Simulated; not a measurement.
# Co2S8Sn2Cu4C, a composed functional: a self-consistent calculation at fixed positions

Program: an electronic-structure code (development build), plane waves with its own PAW datasets. The cell is a crystal's, with a point defect. It was generated, and needn't be a real material.

## Input

Lengths are in Å, energies in eV and positions fractional. Keys for the starting density, mixing and convergence are left out.

```yaml
crystal:
  lattice:
    - [-2.845538, 8.289801, 5.576432]
    - [5.600018, -0.010193, -0.030295]
    - [2.825152, 2.772085, -5.599894]
  atoms:
    - { symbol: Co, position: [0.990087, 0.999849, 0.034436], spin: 3.0 }
    - { symbol: Co, position: [0.516107, 0.999696, 0.51768], spin: -3.0 }
    - { symbol: S, position: [0.197859, 0.432146, 0.925496] }
    - { symbol: S, position: [0.694754, 0.37989, 0.423401] }
    - { symbol: S, position: [0.31399, 0.117215, 0.578475] }
    - { symbol: S, position: [0.853142, 0.120652, 0.118976] }
    - { symbol: S, position: [0.452584, 0.896799, 0.167783] }
    - { symbol: S, position: [0.941375, 0.867306, 0.6676] }
    - { symbol: S, position: [0.078073, 0.675427, 0.289306] }
    - { symbol: S, position: [0.562509, 0.56063, 0.82813] }
    - { symbol: Sn, position: [0.247659, 0.524283, 0.271361] }
    - { symbol: Sn, position: [0.750172, 0.512518, 0.745731] }
    - { symbol: Cu, position: [0.379401, 0.235129, 0.861731], spin: 1.0 }
    - { symbol: Cu, position: [0.877473, 0.2547, 0.381379], spin: 1.0 }
    - { symbol: Cu, position: [0.117992, 0.721176, 0.626492], spin: 1.0 }
    - { symbol: Cu, position: [0.611757, 0.780488, 0.126716], spin: -1.0 }
    - { symbol: C, position: [0.862956, 0.783826, 0.400328] }
kpoints:
  mp_grid: { grid: [2, 4, 3], shift: [0.5, 0.5, 0.0] }
magnetization:
  spin_polarized: true
scf:
  occupations: { method: fermi_dirac }
hamiltonian:
  pseudopotentials: { kind: paw }
  xc: { exchange: { b88: 0.81, rpw86: 0.19 }, correlation: lyp }
total_charge: 1
basis:
  ecutwfc: 420
```

## Result

- Free energy: -56445.6148 eV per cell, -3320.3303 eV per atom (its zero depends on the PAW datasets)
- Energy extrapolated to zero smearing: -56445.4856 eV per cell
- Valence electrons: 189
- k-points at the start of the run: 12
- Spin: collinear
- Total spin moment of the cell: about -0.2 μB

Electrons near each atom are the smooth valence density's integral over a sphere (radii in Å: Co 1.39, S 1.32, Sn 1.40, Cu 1.40, C 1.06). The spheres may overlap, only waves up to 11 Å⁻¹ are summed, and the values aren't ionic charges. The spin moments are the program's own, from other spheres that don't overlap.

| Atom | Electrons | Spin moment, μB |
|---|---|---|
| Co 1 | 16.64 | 1.68 |
| Co 2 | 16.03 | -2.13 |
| S 3 | 5.32 | 0.05 |
| S 4 | 5.33 | -0.01 |
| S 5 | 5.34 | -0.03 |
| S 6 | 5.66 | 0.04 |
| S 7 | 5.51 | -0.04 |
| S 8 | 5.46 | 0.01 |
| S 9 | 5.59 | 0.04 |
| S 10 | 5.45 | -0.02 |
| Sn 11 | 12.38 | 0.00 |
| Sn 12 | 12.39 | 0.01 |
| Cu 13 | 18.67 | -0.03 |
| Cu 14 | 18.63 | 0.05 |
| Cu 15 | 18.64 | 0.02 |
| Cu 16 | 18.52 | -0.01 |
| C 17 | 3.39 | 0.03 |

Long-wave Fourier components of the smooth valence density, as its integral over the cell times exp(-iG·r), in electrons:

| h k l | d, Å | Re | Im |
|---|---|---|---|
| 1 0 0 | 9.894 | 2.74 | 4.21 |
| 0 0 1 | 6.185 | -6.01 | -3.60 |
| 1 0 -1 | 5.579 | -22.9 | 3.96 |
| 1 -1 -1 | 5.027 | -1.17 | 3.21 |
| 0 1 0 | 4.983 | 9.51 | 5.80 |
| 1 0 1 | 4.964 | 6.63 | -10.5 |
| 2 0 0 | 4.947 | 14.1 | 2.46 |
| 0 1 1 | 4.880 | 8.97 | -8.55 |
| 1 -1 0 | 4.874 | -4.85 | 1.33 |
| 2 -1 -1 | 4.167 | 4.40 | 7.13 |
| 2 0 -1 | 4.133 | 4.60 | 3.13 |
| 1 1 0 | 4.121 | -3.41 | 8.48 |
| 2 -1 0 | 3.942 | -12.8 | 3.89 |
| 1 1 1 | 3.928 | -14.8 | -12.6 |

This state isn't known to be the ground state.
